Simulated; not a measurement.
# Rh2Zn6, r2SCAN with spin-orbit coupling: a self-consistent calculation at fixed positions

Program: an electronic-structure code (development build), plane waves with its own PAW datasets. The cell is a known structure type with other elements put in, at an estimated volume. It was generated, and needn't be a real material.

## Input

Lengths are in Å, energies in eV and positions fractional. Keys for the starting density, mixing and convergence are left out.

```yaml
crystal:
  lattice:
    - [0.0, 3.806159, 0.0]
    - [3.806159, 0.0, 0.0]
    - [1.90308, 1.90308, -7.852211]
  atoms:
    - { symbol: Rh, position: [0.11755, 0.11755, 0.7649] }
    - { symbol: Rh, position: [0.88245, 0.88245, 0.2351] }
    - { symbol: Zn, position: [0.5, 0.0, 0.0] }
    - { symbol: Zn, position: [0.0, 0.5, 0.0] }
    - { symbol: Zn, position: [0.75, 0.25, 0.5] }
    - { symbol: Zn, position: [0.25, 0.75, 0.5] }
    - { symbol: Zn, position: [0.62872, 0.62872, 0.74256] }
    - { symbol: Zn, position: [0.37128, 0.37128, 0.25744] }
kpoints:
  mp_grid: { grid: [5, 5, 3], shift: [0.5, 0.5, 0.5] }
magnetization:
  noncollinear: true
  spin_orbit: true
scf:
  occupations: { method: methfessel_paxton, width: 0.042 }
hamiltonian:
  pseudopotentials: { kind: paw_fr }
  xc: r2scan
basis:
  ecutwfc: 500
```

## Result

- Free energy: -32760.2907 eV per cell, -4095.0363 eV per atom (its zero depends on the PAW datasets)
- Energy extrapolated to zero smearing: -32760.2904 eV per cell
- Valence electrons: 106
- k-points at the start of the run: 24
- Spin: spinor wavefunctions, with every site's spin moment under 0.01 μB

Electrons near each atom are the smooth valence density's integral over a sphere (radii in Å: Rh 1.40, Zn 1.40). The spheres may overlap, only waves up to 11 Å⁻¹ are summed, and the values aren't ionic charges.

| Atom | Electrons |
|---|---|
| Rh 1 | 16.32 |
| Rh 2 | 16.32 |
| Zn 3 | 11.53 |
| Zn 4 | 11.53 |
| Zn 5 | 11.45 |
| Zn 6 | 11.45 |
| Zn 7 | 11.45 |
| Zn 8 | 11.45 |

Long-wave Fourier components of the smooth valence density, as its integral over the cell times exp(-iG·r), in electrons:

| h k l | d, Å | Re | Im |
|---|---|---|---|
| 0 0 1 | 7.852 | 1.89 | 0.00 |
| 0 0 2 | 3.926 | -6.17 | 0.00 |
| 0 1 0 | 3.699 | 5.59 | 0.00 |
| 1 0 0 | 3.699 | 5.59 | 0.00 |
| 0 1 1 | 3.699 | 5.59 | 0.00 |
| 1 0 1 | 3.699 | 5.59 | 0.00 |
| 0 1 -1 | 3.079 | -0.27 | 0.00 |
| 1 0 -1 | 3.079 | -0.27 | 0.00 |
| 0 1 2 | 3.079 | -0.26 | 0.00 |
| 1 0 2 | 3.079 | -0.26 | 0.00 |
| 1 1 1 | 2.691 | 3.53 | 0.00 |
| 1 -1 0 | 2.691 | 3.53 | 0.00 |
| 0 0 3 | 2.617 | -3.10 | 0.00 |
| 1 1 0 | 2.546 | 0.98 | 0.00 |

This state isn't known to be the ground state.
